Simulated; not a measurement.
# Al3Er2Pt2, PBE: a self-consistent calculation at fixed positions

Program: an electronic-structure code (development build), plane waves with its own PAW datasets. The cell is a known structure type with other elements put in, then strained and with its atoms displaced. It was generated, and needn't be a real material.

## Input

Lengths are in Å, energies in eV and positions fractional. Keys for the starting density, mixing and convergence are left out.

```yaml
crystal:
  lattice:
    - [0.005667, 4.134863, 0.007668]
    - [5.201784, -2.060319, 0.000613]
    - [1.249574, -0.010606, -6.632007]
  atoms:
    - { symbol: Al, position: [0.322259, 0.61676, 0.880755] }
    - { symbol: Al, position: [0.679627, 0.326241, 0.160518] }
    - { symbol: Er, position: [0.673044, 0.287877, 0.654441] }
    - { symbol: Er, position: [0.381112, 0.722747, 0.388245] }
    - { symbol: Pt, position: [0.06976, 0.181517, 0.323106] }
    - { symbol: Pt, position: [0.771309, 0.757816, 0.67732] }
    - { symbol: Al, position: [0.041935, 0.995025, 0.988686] }
kpoints:
  mp_grid: { grid: [5, 4, 3], shift: [0.0, 0.5, 0.5] }
magnetization:
  spin_polarized: false
scf:
  occupations: { method: fermi_dirac }
  lower_state_search: "off"
hamiltonian:
  pseudopotentials: { kind: paw }
  xc: pbe
basis:
  ecutwfc: 420
```

## Result

- Free energy: -50834.1272 eV per cell, -7262.0182 eV per atom (its zero depends on the PAW datasets)
- Energy extrapolated to zero smearing: -50833.5760 eV per cell
- Valence electrons: 89
- k-points at the start of the run: 30
- Spin: not polarised

Electrons near each atom are the smooth valence density's integral over a sphere (radii in Å: Al 1.40, Er 1.40, Pt 1.40). The spheres may overlap, only waves up to 11 Å⁻¹ are summed, and the values aren't ionic charges.

| Atom | Electrons |
|---|---|
| Al 1 | 2.51 |
| Al 2 | 2.34 |
| Er 3 | 20.15 |
| Er 4 | 20.17 |
| Pt 5 | 17.18 |
| Pt 6 | 17.38 |
| Al 7 | 1.98 |

Long-wave Fourier components of the smooth valence density, as its integral over the cell times exp(-iG·r), in electrons:

| h k l | d, Å | Re | Im |
|---|---|---|---|
| 0 0 1 | 6.633 | -35.7 | 3.37 |
| 0 1 0 | 5.115 | -0.93 | 1.26 |
| 0 1 1 | 4.469 | 1.51 | -10.4 |
| 1 0 0 | 3.838 | -6.31 | 10.6 |
| 1 -1 0 | 3.829 | 1.58 | 10.3 |
| 0 1 -1 | 3.732 | 1.63 | 1.95 |
| 1 -1 -1 | 3.425 | -19.9 | -6.02 |
| 1 0 1 | 3.421 | -25.0 | -10.1 |
| 0 0 2 | 3.317 | -17.2 | 1.07 |
| 1 0 -1 | 3.231 | 39.2 | 3.76 |
| 1 -1 1 | 3.217 | 27.3 | -8.29 |
| 0 1 2 | 3.051 | -13.3 | 11.1 |
| 1 1 0 | 2.635 | 14.6 | -12.7 |
| 1 -2 0 | 2.627 | 20.7 | -2.99 |

This state isn't known to be the ground state.
